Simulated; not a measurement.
# Li3AuO, a composed functional: a self-consistent calculation at fixed positions

Program: an electronic-structure code (development build), plane waves with its own PAW datasets. The cell is a known structure type with other elements put in, at an estimated volume. It was generated, and needn't be a real material.

## Input

Lengths are in Å, energies in eV and positions fractional. Keys for the starting density, mixing and convergence are left out.

```yaml
crystal:
  lattice:
    - [3.972316, 0.0, 0.0]
    - [0.0, 3.972316, 0.0]
    - [0.0, 0.0, 3.972316]
  atoms:
    - { symbol: Li, position: [0.5, 0.5, 0.0] }
    - { symbol: Li, position: [0.0, 0.5, 0.5] }
    - { symbol: Li, position: [0.5, 0.0, 0.5] }
    - { symbol: Au, position: [0.0, 0.0, 0.0] }
    - { symbol: O, position: [0.5, 0.5, 0.5] }
kpoints:
  mp_grid: { grid: [5, 5, 5], shift: [0.5, 0.5, 0.5] }
magnetization:
  spin_polarized: false
scf:
  occupations: { method: fermi_dirac }
  lower_state_search: "off"
hamiltonian:
  pseudopotentials: { kind: paw }
  xc:
    exchange: { pbe: { weight: 1.0, kappa: 1.03, mu: 0.2737 } }
    correlation: { pbe: { weight: 1.0, beta: 0.0338 } }
basis:
  ecutwfc: 420
```

## Result

- Free energy: -14470.5407 eV per cell, -2894.1081 eV per atom (its zero depends on the PAW datasets)
- Energy extrapolated to zero smearing: -14470.5407 eV per cell
- Valence electrons: 34
- k-points at the start of the run: 10
- Spin: not polarised

Electrons near each atom are the smooth valence density's integral over a sphere (radii in Å: Li 1.40, Au 1.40, O 0.95). The spheres may overlap, only waves up to 11 Å⁻¹ are summed, and the values aren't ionic charges.

| Atom | Electrons |
|---|---|
| Li 1 | 3.20 |
| Li 2 | 3.20 |
| Li 3 | 3.20 |
| Au 4 | 17.88 |
| O 5 | 5.65 |

Long-wave Fourier components of the smooth valence density, as its integral over the cell times exp(-iG·r), in electrons:

| h k l | d, Å | Re | Im |
|---|---|---|---|
| 0 0 1 | 3.972 | 6.88 | 0.00 |
| 0 1 0 | 3.972 | 6.88 | 0.00 |
| 1 0 0 | 3.972 | 6.88 | 0.00 |
| 0 1 1 | 2.809 | 13.7 | 0.00 |
| 0 1 -1 | 2.809 | 13.7 | 0.00 |
| 1 0 1 | 2.809 | 13.7 | 0.00 |
| 1 0 -1 | 2.809 | 13.7 | 0.00 |
| 1 1 0 | 2.809 | 13.7 | 0.00 |
| 1 -1 0 | 2.809 | 13.7 | 0.00 |
| 1 1 1 | 2.293 | 10.0 | 0.00 |
| 1 1 -1 | 2.293 | 10.0 | 0.00 |
| 1 -1 1 | 2.293 | 10.0 | 0.00 |
| 1 -1 -1 | 2.293 | 10.0 | 0.00 |
| 0 0 2 | 1.986 | 14.4 | 0.00 |

This state isn't known to be the ground state.
